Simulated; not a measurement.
# RbCl6BiCs2, PBE: a self-consistent calculation at fixed positions

Program: an electronic-structure code (development build), plane waves with its own PAW datasets. The cell is a known structure type with other elements put in, then strained and with its atoms displaced. It was generated, and needn't be a real material.

## Input

Lengths are in Å, energies in eV and positions fractional. Keys for the starting density, mixing and convergence are left out.

```yaml
crystal:
  lattice:
    - [-0.011392, 5.466968, 5.49731]
    - [5.62816, 0.081899, 5.404019]
    - [5.699197, 5.444714, 0.010862]
  atoms:
    - { symbol: Rb, position: [0.498416, 0.493688, 0.510531] }
    - { symbol: Cl, position: [0.76585, 0.246546, 0.234513] }
    - { symbol: Cl, position: [0.230298, 0.768095, 0.220176] }
    - { symbol: Cl, position: [0.239903, 0.756845, 0.757642] }
    - { symbol: Cl, position: [0.768134, 0.238865, 0.774532] }
    - { symbol: Cl, position: [0.216555, 0.237999, 0.772939] }
    - { symbol: Cl, position: [0.773805, 0.778235, 0.217054] }
    - { symbol: Bi, position: [0.01166, 0.99675, 0.99913] }
    - { symbol: Cs, position: [0.236895, 0.251956, 0.251462] }
    - { symbol: Cs, position: [0.755754, 0.759746, 0.740991] }
kpoints:
  mp_grid: { grid: [3, 3, 3], shift: [0.0, 0.5, 0.0] }
magnetization:
  spin_polarized: false
scf:
  occupations: { method: gaussian, width: 0.212 }
  lower_state_search: "off"
hamiltonian:
  pseudopotentials: { kind: paw }
  xc: pbe
basis:
  ecutwfc: 420
```

## Result

- Free energy: -33497.0649 eV per cell, -3349.7065 eV per atom (its zero depends on the PAW datasets)
- Energy extrapolated to zero smearing: -33497.0649 eV per cell
- Valence electrons: 84
- k-points at the start of the run: 14
- Spin: not polarised

Electrons near each atom are the smooth valence density's integral over a sphere (radii in Å: Rb 1.40, Cl 1.28, Bi 1.40, Cs 1.40). The spheres may overlap, only waves up to 11 Å⁻¹ are summed, and the values aren't ionic charges.

| Atom | Electrons |
|---|---|
| Rb 1 | 7.55 |
| Cl 2 | 6.22 |
| Cl 3 | 6.33 |
| Cl 4 | 6.23 |
| Cl 5 | 6.29 |
| Cl 6 | 6.32 |
| Cl 7 | 6.29 |
| Bi 8 | 12.89 |
| Cs 9 | 6.67 |
| Cs 10 | 6.67 |

Long-wave Fourier components of the smooth valence density, as its integral over the cell times exp(-iG·r), in electrons:

| h k l | d, Å | Re | Im |
|---|---|---|---|
| 1 0 0 | 6.408 | 10.6 | -0.83 |
| 1 1 1 | 6.391 | 8.80 | -0.39 |
| 0 0 1 | 6.369 | 9.89 | 0.68 |
| 0 1 0 | 6.263 | 8.53 | -0.19 |
| 0 1 1 | 5.669 | 18.1 | -0.17 |
| 1 1 0 | 5.444 | 18.5 | -0.42 |
| 1 0 1 | 5.414 | 18.4 | -1.19 |
| 1 0 -1 | 3.956 | 15.6 | -0.05 |
| 1 1 2 | 3.937 | 15.6 | -0.49 |
| 1 2 1 | 3.897 | 15.0 | -0.07 |
| 1 -1 0 | 3.894 | 14.9 | 0.05 |
| 2 1 1 | 3.876 | 15.5 | -1.52 |
| 0 1 -1 | 3.802 | 15.2 | 0.93 |
| 0 1 2 | 3.409 | 6.75 | 0.73 |

This state isn't known to be the ground state.
